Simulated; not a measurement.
# Er4S8Bi4, r2SCAN: a self-consistent calculation at fixed positions

Program: an electronic-structure code (development build), plane waves with its own PAW datasets. The cell is a known structure type with other elements put in, then strained and with its atoms displaced. It was generated, and needn't be a real material.

## Input

Lengths are in Å, energies in eV and positions fractional. Keys for the starting density, mixing and convergence are left out.

```yaml
crystal:
  lattice:
    - [3.911585, 6.857798, 0.163538]
    - [-3.971936, 6.892642, 0.090785]
    - [0.078753, -2.153098, 7.47737]
  atoms:
    - { symbol: Er, position: [0.003756, 0.013763, 0.003151], spin: 3.0 }
    - { symbol: Er, position: [0.985404, 0.497074, 0.00853], spin: -3.0 }
    - { symbol: Er, position: [0.51485, 0.987458, 0.000419], spin: 3.0 }
    - { symbol: Er, position: [0.497517, 0.491098, 0.006984], spin: -3.0 }
    - { symbol: S, position: [0.136592, 0.132202, 0.810451] }
    - { symbol: S, position: [0.134105, 0.645077, 0.816722] }
    - { symbol: S, position: [0.614937, 0.153503, 0.813048] }
    - { symbol: S, position: [0.635361, 0.631004, 0.814001] }
    - { symbol: S, position: [0.364039, 0.36354, 0.178748] }
    - { symbol: S, position: [0.337688, 0.877291, 0.18283] }
    - { symbol: S, position: [0.846857, 0.36471, 0.181802] }
    - { symbol: S, position: [0.871341, 0.858564, 0.194013] }
    - { symbol: Bi, position: [0.26129, 0.235799, 0.501742] }
    - { symbol: Bi, position: [0.25523, 0.758988, 0.51393] }
    - { symbol: Bi, position: [0.749354, 0.249486, 0.492763] }
    - { symbol: Bi, position: [0.750214, 0.747304, 0.498447] }
kpoints:
  mp_grid: { grid: [3, 3, 3], shift: [0.0, 0.5, 0.0] }
magnetization:
  spin_polarized: true
scf:
  occupations: { method: fermi_dirac }
hamiltonian:
  pseudopotentials: { kind: paw }
  xc: r2scan
basis:
  ecutwfc: 500
```

## Result

- Free energy: -105307.6932 eV per cell, -6581.7308 eV per atom (its zero depends on the PAW datasets)
- Energy extrapolated to zero smearing: -105307.5447 eV per cell
- Valence electrons: 196
- k-points at the start of the run: 14
- Spin: collinear
- Total spin moment of the cell: about -0.1 μB

Electrons near each atom are the smooth valence density's integral over a sphere (radii in Å: Er 1.40, S 1.32, Bi 1.40). The spheres may overlap, only waves up to 11 Å⁻¹ are summed, and the values aren't ionic charges. The spin moments are the program's own, from other spheres that don't overlap.

| Atom | Electrons | Spin moment, μB |
|---|---|---|
| Er 1 | 19.96 | 2.87 |
| Er 2 | 19.89 | -2.84 |
| Er 3 | 19.87 | 2.85 |
| Er 4 | 19.98 | -2.88 |
| S 5 | 5.42 | 0.01 |
| S 6 | 5.36 | 0.00 |
| S 7 | 5.43 | -0.01 |
| S 8 | 5.43 | 0.00 |
| S 9 | 5.45 | 0.00 |
| S 10 | 5.44 | 0.00 |
| S 11 | 5.51 | -0.01 |
| S 12 | 5.40 | -0.01 |
| Bi 13 | 12.53 | 0.19 |
| Bi 14 | 12.52 | 0.21 |
| Bi 15 | 12.53 | -0.22 |
| Bi 16 | 12.54 | -0.20 |

Long-wave Fourier components of the smooth valence density, as its integral over the cell times exp(-iG·r), in electrons:

| h k l | d, Å | Re | Im |
|---|---|---|---|
| 0 0 1 | 7.515 | 44.4 | -1.70 |
| 0 1 0 | 6.789 | 1.51 | -1.95 |
| 1 0 0 | 6.768 | -1.44 | 2.09 |
| 1 1 0 | 6.642 | 1.31 | -3.96 |
| 1 1 -1 | 5.773 | 0.34 | -0.99 |
| 0 1 -1 | 5.456 | -0.87 | -2.91 |
| 1 0 -1 | 5.347 | -1.13 | 3.41 |
| 1 0 1 | 4.762 | 2.92 | 0.68 |
| 0 1 1 | 4.703 | -3.07 | -0.77 |
| 1 1 1 | 4.439 | 0.92 | -1.24 |
| 1 -1 0 | 3.941 | 0.38 | -3.13 |
| 1 2 0 | 3.866 | 0.21 | -4.74 |
| 2 1 0 | 3.855 | -0.01 | -9.19 |
| 1 2 -1 | 3.823 | 0.97 | -4.28 |

This state isn't known to be the ground state. An open f shell has many self-consistent states, and a run often ends in a higher one.
